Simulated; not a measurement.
# O4F4As4, PBE: a self-consistent calculation at fixed positions

Program: an electronic-structure code (development build), plane waves with its own PAW datasets. The cell is a known structure type with other elements put in, then strained and with its atoms displaced. It was generated, and needn't be a real material.

## Input

Lengths are in Å, energies in eV and positions fractional. Keys for the starting density, mixing and convergence are left out.

```yaml
crystal:
  lattice:
    - [8.347048, 0.002579, 0.026111]
    - [0.001191, 3.862389, -0.028097]
    - [0.016135, -0.037584, 5.251518]
  atoms:
    - { symbol: O, position: [0.06927, 0.741168, 0.087767] }
    - { symbol: O, position: [0.457639, 0.251464, 0.565932] }
    - { symbol: O, position: [0.549058, 0.72513, 0.378103] }
    - { symbol: O, position: [0.939898, 0.251435, 0.893801] }
    - { symbol: F, position: [0.278271, 0.259361, 0.047683] }
    - { symbol: F, position: [0.247541, 0.777088, 0.536537] }
    - { symbol: F, position: [0.767147, 0.264164, 0.454288] }
    - { symbol: F, position: [0.74961, 0.747606, 0.941128] }
    - { symbol: As, position: [0.070919, 0.250651, 0.217804] }
    - { symbol: As, position: [0.430492, 0.755932, 0.712119] }
    - { symbol: As, position: [0.568053, 0.263295, 0.281676] }
    - { symbol: As, position: [0.928123, 0.742566, 0.780122] }
kpoints:
  mp_grid: { grid: [2, 5, 4], shift: [0.0, 0.0, 0.0] }
magnetization:
  spin_polarized: false
scf:
  occupations: { method: fermi_dirac }
  lower_state_search: "off"
hamiltonian:
  pseudopotentials: { kind: paw }
  xc: pbe
basis:
  ecutwfc: 420
```

## Result

- Free energy: -24924.0703 eV per cell, -2077.0059 eV per atom (its zero depends on the PAW datasets)
- Energy extrapolated to zero smearing: -24924.0703 eV per cell
- Valence electrons: 112
- k-points at the start of the run: 22
- Spin: not polarised

Electrons near each atom are the smooth valence density's integral over a sphere (radii in Å: O 0.95, F 0.96, As 1.40). The spheres may overlap, only waves up to 11 Å⁻¹ are summed, and the values aren't ionic charges.

| Atom | Electrons |
|---|---|
| O 1 | 5.67 |
| O 2 | 5.79 |
| O 3 | 5.74 |
| O 4 | 5.68 |
| F 5 | 6.67 |
| F 6 | 6.72 |
| F 7 | 6.69 |
| F 8 | 6.78 |
| As 9 | 14.03 |
| As 10 | 14.28 |
| As 11 | 14.87 |
| As 12 | 14.72 |

Long-wave Fourier components of the smooth valence density, as its integral over the cell times exp(-iG·r), in electrons:

| h k l | d, Å | Re | Im |
|---|---|---|---|
| 1 0 0 | 8.347 | -1.05 | -0.02 |
| 0 0 1 | 5.251 | -0.85 | -1.15 |
| 1 0 1 | 4.457 | 21.1 | 2.27 |
| 1 0 -1 | 4.432 | 25.1 | -2.43 |
| 2 0 0 | 4.173 | 21.3 | 2.67 |
| 0 1 0 | 3.862 | -2.18 | -0.16 |
| 1 1 0 | 3.506 | 1.22 | -1.61 |
| 1 -1 0 | 3.504 | -0.34 | -2.60 |
| 2 0 1 | 3.277 | -38.1 | -1.27 |
| 2 0 -1 | 3.257 | 35.6 | 0.61 |
| 0 1 -1 | 3.133 | 35.2 | -1.24 |
| 0 1 1 | 3.090 | -36.0 | 2.24 |
| 1 -1 1 | 2.936 | 17.9 | -0.51 |
| 1 1 -1 | 2.930 | -19.8 | 4.68 |

This state isn't known to be the ground state.
